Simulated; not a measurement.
# TlSc3B, PBE: a self-consistent calculation at fixed positions

Program: an electronic-structure code (development build), plane waves with its own PAW datasets. The cell matches entry 1511325 of the Crystallography Open Database, at 0.970 times its volume per atom.

## Input

Lengths are in Å, energies in eV and positions fractional. Keys for the starting density, mixing and convergence are left out.

```yaml
crystal:
  lattice:
    - [4.474971, 0.0, 0.0]
    - [0.0, 4.474971, 0.0]
    - [0.0, 0.0, 4.474971]
  atoms:
    - { symbol: Tl, position: [0.0, 0.0, 0.0] }
    - { symbol: Sc, position: [0.0, 0.5, 0.5] }
    - { symbol: Sc, position: [0.5, 0.0, 0.5] }
    - { symbol: Sc, position: [0.5, 0.5, 0.0] }
    - { symbol: B, position: [0.5, 0.5, 0.5] }
kpoints:
  mp_grid: { grid: [4, 4, 4], shift: [0.5, 0.5, 0.5] }
magnetization:
  spin_polarized: false
scf:
  occupations: { method: fermi_dirac }
  lower_state_search: "off"
hamiltonian:
  pseudopotentials: { kind: paw }
  xc: pbe
basis:
  ecutwfc: 420
```

## Result

- Free energy: -18008.8758 eV per cell, -3601.7752 eV per atom (its zero depends on the PAW datasets)
- Energy extrapolated to zero smearing: -18008.8126 eV per cell
- Valence electrons: 49
- k-points at the start of the run: 4
- Spin: not polarised

Electrons near each atom are the smooth valence density's integral over a sphere (radii in Å: Tl 1.40, Sc 1.40, B 1.15). The spheres may overlap, only waves up to 11 Å⁻¹ are summed, and the values aren't ionic charges.

| Atom | Electrons |
|---|---|
| Tl 1 | 11.50 |
| Sc 2 | 9.77 |
| Sc 3 | 9.77 |
| Sc 4 | 9.77 |
| B 5 | 3.14 |

Long-wave Fourier components of the smooth valence density, as its integral over the cell times exp(-iG·r), in electrons:

| h k l | d, Å | Re | Im |
|---|---|---|---|
| 0 0 1 | 4.475 | -1.01 | 0.00 |
| 0 1 0 | 4.475 | -1.01 | 0.00 |
| 1 0 0 | 4.475 | -1.01 | 0.00 |
| 0 1 1 | 3.164 | 2.45 | 0.00 |
| 0 1 -1 | 3.164 | 2.45 | 0.00 |
| 1 0 1 | 3.164 | 2.45 | 0.00 |
| 1 0 -1 | 3.164 | 2.45 | 0.00 |
| 1 1 0 | 3.164 | 2.45 | 0.00 |
| 1 -1 0 | 3.164 | 2.45 | 0.00 |
| 1 1 1 | 2.584 | 21.1 | 0.00 |
| 1 1 -1 | 2.584 | 21.1 | 0.00 |
| 1 -1 1 | 2.584 | 21.1 | 0.00 |
| 1 -1 -1 | 2.584 | 21.1 | 0.00 |
| 0 0 2 | 2.237 | 19.4 | 0.00 |

This state isn't known to be the ground state.
